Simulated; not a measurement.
# Fe4S4Hg2, PBE +U: a self-consistent calculation at fixed positions

Program: an electronic-structure code (development build), plane waves with its own PAW datasets. The cell is a known structure type with other elements put in, at an estimated volume. It was generated, and needn't be a real material.

## Input

Lengths are in Å, energies in eV and positions fractional. Keys for the starting density, mixing and convergence are left out.

```yaml
crystal:
  lattice:
    - [1.866609, 5.599827, -6.286022]
    - [3.733218, 0.0, 0.0]
    - [-1.866609, 1.866609, 6.286022]
  atoms:
    - { symbol: Fe, position: [0.125, 0.25, 0.625] }
    - { symbol: Fe, position: [0.625, 0.25, 0.125] }
    - { symbol: Fe, position: [0.375, 0.75, 0.875] }
    - { symbol: Fe, position: [0.875, 0.75, 0.375] }
    - { symbol: S, position: [0.32, 0.36, 0.04] }
    - { symbol: S, position: [0.82, 0.36, 0.54] }
    - { symbol: S, position: [0.18, 0.64, 0.46] }
    - { symbol: S, position: [0.68, 0.64, 0.96] }
    - { symbol: Hg, position: [0.0, 0.0, 0.0] }
    - { symbol: Hg, position: [0.5, 0.0, 0.5] }
kpoints:
  mp_grid: { grid: [3, 5, 3], shift: [0.5, 0.0, 0.5] }
magnetization:
  spin_polarized: true
scf:
  occupations: { method: fermi_dirac }
hamiltonian:
  pseudopotentials: { kind: paw }
  xc: pbe
  hubbard:
    projectors: all-electron-ortho-atomic
    sites: [{ species: Fe, l: d, u_eff: 3.74 }]
    double_counting: amf
basis:
  ecutwfc: 420
```

## Result

- Free energy: -49163.0258 eV per cell, -4916.3026 eV per atom (its zero depends on the PAW datasets)
- Energy extrapolated to zero smearing: -49163.0175 eV per cell
- Valence electrons: 128
- k-points at the start of the run: 23 (the crystal's symmetry wasn't imposed)
- Spin: collinear, with every site's spin moment under 0.01 μB

Electrons near each atom are the smooth valence density's integral over a sphere (radii in Å: Fe 1.40, S 1.32, Hg 1.40). The spheres may overlap, only waves up to 11 Å⁻¹ are summed, and the values aren't ionic charges.

| Atom | Electrons |
|---|---|
| Fe 1 | 15.83 |
| Fe 2 | 15.83 |
| Fe 3 | 15.83 |
| Fe 4 | 15.83 |
| S 5 | 5.51 |
| S 6 | 5.51 |
| S 7 | 5.51 |
| S 8 | 5.51 |
| Hg 9 | 18.53 |
| Hg 10 | 18.53 |

Long-wave Fourier components of the smooth valence density, as its integral over the cell times exp(-iG·r), in electrons:

| h k l | d, Å | Re | Im |
|---|---|---|---|
| 1 0 -1 | 6.286 | -26.4 | 0.00 |
| 0 1 0 | 3.579 | 19.9 | 0.00 |
| 1 0 1 | 3.579 | 19.9 | 0.00 |
| 1 1 -1 | 3.579 | 19.9 | 0.00 |
| 2 0 0 | 3.579 | 19.9 | 0.00 |
| 2 0 -2 | 3.143 | 62.4 | 0.00 |
| 3 0 -1 | 2.788 | 31.6 | 0.00 |
| 0 0 2 | 2.788 | 31.6 | 0.00 |
| 1 -1 -1 | 2.788 | 31.6 | 0.00 |
| 2 1 -2 | 2.788 | 31.6 | 0.00 |
| 1 -1 1 | 2.640 | -11.7 | 0.00 |
| 2 1 0 | 2.640 | -11.7 | 0.00 |
| 3 1 -1 | 2.434 | 58.9 | 0.00 |
| 0 1 -2 | 2.434 | 58.9 | 0.00 |

This state isn't known to be the ground state.
